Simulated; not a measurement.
# Y2Cl2Mo2O8, PBE: a self-consistent calculation at fixed positions

Program: an electronic-structure code (development build), plane waves with its own PAW datasets. The cell is strained, with displaced atoms. It was generated, and needn't be a real material.

## Input

Lengths are in Å, energies in eV and positions fractional. Keys for the starting density, mixing and convergence are left out.

```yaml
crystal:
  lattice:
    - [4.976352, 3.444032, -0.097478]
    - [5.328203, -3.941546, -0.20869]
    - [2.225502, -0.198504, -6.976664]
  atoms:
    - { symbol: "Y", position: [0.189196, 0.223503, 0.880033] }
    - { symbol: "Y", position: [0.760271, 0.785377, 0.08513] }
    - { symbol: Cl, position: [0.96672, 0.001718, 0.253446] }
    - { symbol: Cl, position: [0.001326, 0.004481, 0.75974] }
    - { symbol: Mo, position: [0.404115, 0.362789, 0.246361] }
    - { symbol: Mo, position: [0.605175, 0.639805, 0.748177] }
    - { symbol: O, position: [0.308202, 0.266439, 0.553161] }
    - { symbol: O, position: [0.656652, 0.74892, 0.455797] }
    - { symbol: O, position: [0.448859, 0.459376, 0.782936] }
    - { symbol: O, position: [0.54804, 0.558309, 0.20475] }
    - { symbol: O, position: [0.472622, 0.906008, 0.865037] }
    - { symbol: O, position: [0.106283, 0.509076, 0.110176] }
    - { symbol: O, position: [0.45914, 0.126607, 0.144558] }
    - { symbol: O, position: [0.901339, 0.489768, 0.843478] }
kpoints:
  mp_grid: { grid: [3, 3, 3], shift: [0.5, 0.0, 0.5] }
magnetization:
  spin_polarized: false
scf:
  occupations: { method: fermi_dirac }
  lower_state_search: "off"
hamiltonian:
  pseudopotentials: { kind: paw }
  xc: pbe
basis:
  ecutwfc: 420
```

## Result

- Free energy: -24317.1476 eV per cell, -1736.9391 eV per atom (its zero depends on the PAW datasets)
- Energy extrapolated to zero smearing: -24317.1465 eV per cell
- Valence electrons: 112
- k-points at the start of the run: 14
- Spin: not polarised

Electrons near each atom are the smooth valence density's integral over a sphere (radii in Å: Y 1.40, Cl 1.28, Mo 1.40, O 0.95). The spheres may overlap, only waves up to 11 Å⁻¹ are summed, and the values aren't ionic charges.

| Atom | Electrons |
|---|---|
| Y 1 | 8.99 |
| Y 2 | 8.80 |
| Cl 3 | 6.19 |
| Cl 4 | 6.27 |
| Mo 5 | 13.30 |
| Mo 6 | 13.36 |
| O 7 | 5.48 |
| O 8 | 5.46 |
| O 9 | 5.78 |
| O 10 | 5.83 |
| O 11 | 5.62 |
| O 12 | 5.54 |
| O 13 | 5.67 |
| O 14 | 5.69 |

Long-wave Fourier components of the smooth valence density, as its integral over the cell times exp(-iG·r), in electrons:

| h k l | d, Å | Re | Im |
|---|---|---|---|
| 0 0 1 | 6.906 | 21.4 | 2.89 |
| 0 1 0 | 6.109 | -13.4 | -0.52 |
| 1 0 0 | 5.643 | -20.4 | -1.08 |
| 0 1 1 | 5.204 | -6.59 | -0.47 |
| 1 1 0 | 4.850 | -19.2 | -2.83 |
| 1 0 1 | 4.793 | 2.43 | 2.67 |
| 1 1 1 | 4.778 | 17.6 | -1.99 |
| 0 1 -1 | 4.131 | 3.58 | 1.32 |
| 1 0 -1 | 4.042 | 5.05 | -3.68 |
| 1 -1 0 | 3.679 | 42.0 | 3.13 |
| 1 1 -1 | 3.468 | -31.5 | 1.08 |
| 0 0 2 | 3.453 | -25.1 | -0.43 |
| 1 1 2 | 3.390 | -7.06 | 2.48 |
| 0 1 2 | 3.352 | 11.5 | 5.91 |

This state isn't known to be the ground state.
